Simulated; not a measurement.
# Y2Sb2O8, PBE: a self-consistent calculation at fixed positions

Program: an electronic-structure code (development build), plane waves with its own PAW datasets. The cell is a known structure type with other elements put in, then strained and with its atoms displaced. It was generated, and needn't be a real material.

## Input

Lengths are in Å, energies in eV and positions fractional. Keys for the starting density, mixing and convergence are left out.

```yaml
crystal:
  lattice:
    - [-3.411511, 3.531187, 3.158187]
    - [3.440308, -3.377742, 3.019648]
    - [3.583811, 3.550041, -2.987642]
  atoms:
    - { symbol: "Y", position: [0.990442, 0.00908, 0.021347] }
    - { symbol: "Y", position: [0.727878, 0.238679, 0.478625] }
    - { symbol: Sb, position: [0.487087, 0.512043, 0.007758] }
    - { symbol: Sb, position: [0.231291, 0.725094, 0.515617] }
    - { symbol: O, position: [0.483397, 0.280292, 0.195336] }
    - { symbol: O, position: [0.065246, 0.39631, 0.3515] }
    - { symbol: O, position: [0.134822, 0.326985, 0.818185] }
    - { symbol: O, position: [0.07156, 0.732753, 0.690447] }
    - { symbol: O, position: [0.260971, 0.93365, 0.319696] }
    - { symbol: O, position: [0.678564, 0.507315, 0.810499] }
    - { symbol: O, position: [0.605753, 0.919522, 0.652962] }
    - { symbol: O, position: [0.699985, 0.898803, 0.175045] }
kpoints:
  mp_grid: { grid: [4, 4, 4], shift: [0.5, 0.5, 0.5] }
magnetization:
  spin_polarized: false
scf:
  occupations: { method: fermi_dirac }
  lower_state_search: "off"
hamiltonian:
  pseudopotentials: { kind: paw }
  xc: pbe
basis:
  ecutwfc: 420
```

## Result

- Free energy: -25203.0832 eV per cell, -2100.2569 eV per atom (its zero depends on the PAW datasets)
- Energy extrapolated to zero smearing: -25203.0832 eV per cell
- Valence electrons: 100
- k-points at the start of the run: 32
- Spin: not polarised

Electrons near each atom are the smooth valence density's integral over a sphere (radii in Å: Y 1.40, Sb 1.40, O 0.95). The spheres may overlap, only waves up to 11 Å⁻¹ are summed, and the values aren't ionic charges.

| Atom | Electrons |
|---|---|
| Y 1 | 9.11 |
| Y 2 | 9.36 |
| Sb 3 | 14.91 |
| Sb 4 | 16.78 |
| O 5 | 5.81 |
| O 6 | 6.22 |
| O 7 | 5.90 |
| O 8 | 6.13 |
| O 9 | 5.84 |
| O 10 | 5.82 |
| O 11 | 5.86 |
| O 12 | 5.92 |

Long-wave Fourier components of the smooth valence density, as its integral over the cell times exp(-iG·r), in electrons:

| h k l | d, Å | Re | Im |
|---|---|---|---|
| 0 0 1 | 5.106 | -2.17 | -1.24 |
| 1 -1 0 | 4.864 | -2.66 | 3.16 |
| 1 0 0 | 4.765 | -4.03 | -5.36 |
| 0 1 0 | 4.652 | -4.66 | 4.30 |
| 1 0 -1 | 4.618 | -6.16 | 3.24 |
| 0 1 -1 | 4.541 | 1.95 | 0.80 |
| 1 -1 1 | 3.534 | 38.3 | 0.94 |
| 1 -1 -1 | 3.509 | 39.4 | 1.63 |
| 1 1 -1 | 3.086 | -0.30 | -1.61 |
| 1 0 1 | 2.912 | -8.89 | 11.1 |
| 0 1 1 | 2.879 | -11.6 | -13.7 |
| 2 -1 0 | 2.813 | -11.4 | 11.6 |
| 1 0 -2 | 2.812 | -8.51 | -10.8 |
| 0 1 -2 | 2.801 | -15.2 | 14.1 |

This state isn't known to be the ground state.
